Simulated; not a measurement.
# LiIrF5, a composed functional: a self-consistent calculation at fixed positions

Program: an electronic-structure code (development build), plane waves with its own PAW datasets. The cell is a crystal's, with a point defect. It was generated, and needn't be a real material.

## Input

Lengths are in Å, energies in eV and positions fractional. Keys for the starting density, mixing and convergence are left out.

```yaml
crystal:
  lattice:
    - [2.521078, 4.361019, -0.001737]
    - [-2.520592, 4.360739, -0.00464]
    - [-2.518149, 1.450178, 4.51911]
  atoms:
    - { symbol: Li, position: [0.512181, 0.001042, 0.511] }
    - { symbol: Ir, position: [0.978949, 0.01651, 0.017656] }
    - { symbol: F, position: [0.635077, 0.461863, 0.742617] }
    - { symbol: F, position: [0.877577, 0.870045, 0.718161] }
    - { symbol: F, position: [0.782075, 0.84622, 0.247864] }
    - { symbol: F, position: [0.397786, 0.51626, 0.222097] }
    - { symbol: F, position: [0.14573, 0.116879, 0.204213] }
kpoints:
  mp_grid: { grid: [3, 3, 2], shift: [0, 0, 0] }
magnetization:
  spin_polarized: false
scf:
  occupations: { method: fermi_dirac, width: 0.019 }
hamiltonian:
  pseudopotentials: { kind: paw }
  xc:
    exchange: hjs_pbesol
    correlation: pbesol
    exx: { coeff: 0.159, omega: 0.262 }
total_charge: 2
basis:
  ecutwfc: 420
```

## Result

The hybrid ran on the mesh above. Its free energy and density were then corrected to a 4×5×4 mesh, by adding the change that a PBEsol run showed between the two meshes.

- Free energy: -16034.0921 eV per cell, -2290.5846 eV per atom (its zero depends on the PAW datasets)
- Valence electrons: 53
- k-points at the start of the run: 10
- Spin: not polarised

Electrons near each atom are the smooth valence density's integral over a sphere (radii in Å: Li 1.40, Ir 1.40, F 0.96). The spheres may overlap, only waves up to 11 Å⁻¹ are summed, and the values aren't ionic charges.

| Atom | Electrons |
|---|---|
| Li 1 | 3.24 |
| Ir 2 | 16.66 |
| F 3 | 6.63 |
| F 4 | 6.53 |
| F 5 | 6.67 |
| F 6 | 6.53 |
| F 7 | 6.74 |

Long-wave Fourier components of the smooth valence density, as its integral over the cell times exp(-iG·r), in electrons:

| h k l | d, Å | Re | Im |
|---|---|---|---|
| 0 0 1 | 4.522 | 11.6 | -7.20 |
| 1 0 0 | 4.156 | 10.2 | 8.15 |
| 1 1 0 | 4.153 | 15.3 | 4.88 |
| 0 1 1 | 4.153 | 7.95 | -7.66 |
| 0 1 0 | 3.673 | 13.0 | 3.35 |
| 1 0 -1 | 3.670 | 22.8 | -0.59 |
| 1 1 1 | 3.666 | 12.6 | 0.90 |
| 1 1 -1 | 2.679 | 11.3 | -4.28 |
| 1 0 1 | 2.678 | 0.69 | -2.25 |
| 0 1 2 | 2.676 | 9.95 | -8.40 |
| 1 -1 -1 | 2.521 | 1.31 | 8.78 |
| 2 1 0 | 2.519 | -4.24 | -0.50 |
| 1 2 1 | 2.518 | -2.25 | 0.61 |
| 0 1 -1 | 2.306 | 6.14 | 1.40 |

This state isn't known to be the ground state.
